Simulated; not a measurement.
# H2HoSi2, PBE: a self-consistent calculation at fixed positions

Program: an electronic-structure code (development build), plane waves with its own PAW datasets. The cell is a known structure type with other elements put in, then strained and with its atoms displaced. It was generated, and needn't be a real material.

## Input

Lengths are in Å, energies in eV and positions fractional. Keys for the starting density, mixing and convergence are left out.

```yaml
crystal:
  lattice:
    - [-0.050877, 4.050934, 0.055545]
    - [3.852572, -0.050877, 0.073121]
    - [1.816574, 1.936011, -4.418593]
  atoms:
    - { symbol: H, position: [0.73444, 0.244857, 0.50789] }
    - { symbol: H, position: [0.243856, 0.745105, 0.506803] }
    - { symbol: Ho, position: [0.989076, 0.994403, 0.99363] }
    - { symbol: Si, position: [0.383195, 0.385009, 0.243888] }
    - { symbol: Si, position: [0.618591, 0.614137, 0.761893] }
kpoints:
  mp_grid: { grid: [5, 5, 4], shift: [0.0, 0.5, 0.0] }
magnetization:
  spin_polarized: false
scf:
  occupations: { method: fermi_dirac }
  lower_state_search: "off"
hamiltonian:
  pseudopotentials: { kind: paw }
  xc: pbe
basis:
  ecutwfc: 420
```

## Result

- Free energy: -12618.8902 eV per cell, -2523.7780 eV per atom (its zero depends on the PAW datasets)
- Energy extrapolated to zero smearing: -12618.5607 eV per cell
- Valence electrons: 31
- k-points at the start of the run: 51
- Spin: not polarised

Electrons near each atom are the smooth valence density's integral over a sphere (radii in Å: H 0.66, Ho 1.40, Si 1.40). The spheres may overlap, only waves up to 11 Å⁻¹ are summed, and the values aren't ionic charges.

| Atom | Electrons |
|---|---|
| H 1 | 0.52 |
| H 2 | 0.52 |
| Ho 3 | 18.99 |
| Si 4 | 3.39 |
| Si 5 | 3.40 |

Long-wave Fourier components of the smooth valence density, as its integral over the cell times exp(-iG·r), in electrons:

| h k l | d, Å | Re | Im |
|---|---|---|---|
| 0 0 1 | 4.479 | 15.5 | 0.75 |
| 1 0 0 | 3.730 | 12.7 | 1.08 |
| 1 0 1 | 3.650 | 12.7 | 1.74 |
| 0 1 0 | 3.587 | 12.6 | 0.53 |
| 0 1 1 | 3.489 | 12.6 | 1.17 |
| 1 -1 0 | 2.828 | 13.5 | 0.37 |
| 1 1 1 | 2.753 | 13.0 | 1.72 |
| 1 0 -1 | 2.437 | 12.1 | 0.35 |
| 0 1 -1 | 2.405 | 11.9 | -0.04 |
| 1 -1 1 | 2.400 | 12.5 | 0.82 |
| 1 1 0 | 2.396 | 12.5 | 1.27 |
| 1 -1 -1 | 2.382 | 12.4 | 0.01 |
| 1 0 2 | 2.371 | 11.6 | 1.66 |
| 0 1 2 | 2.317 | 11.3 | 1.25 |

This state isn't known to be the ground state.
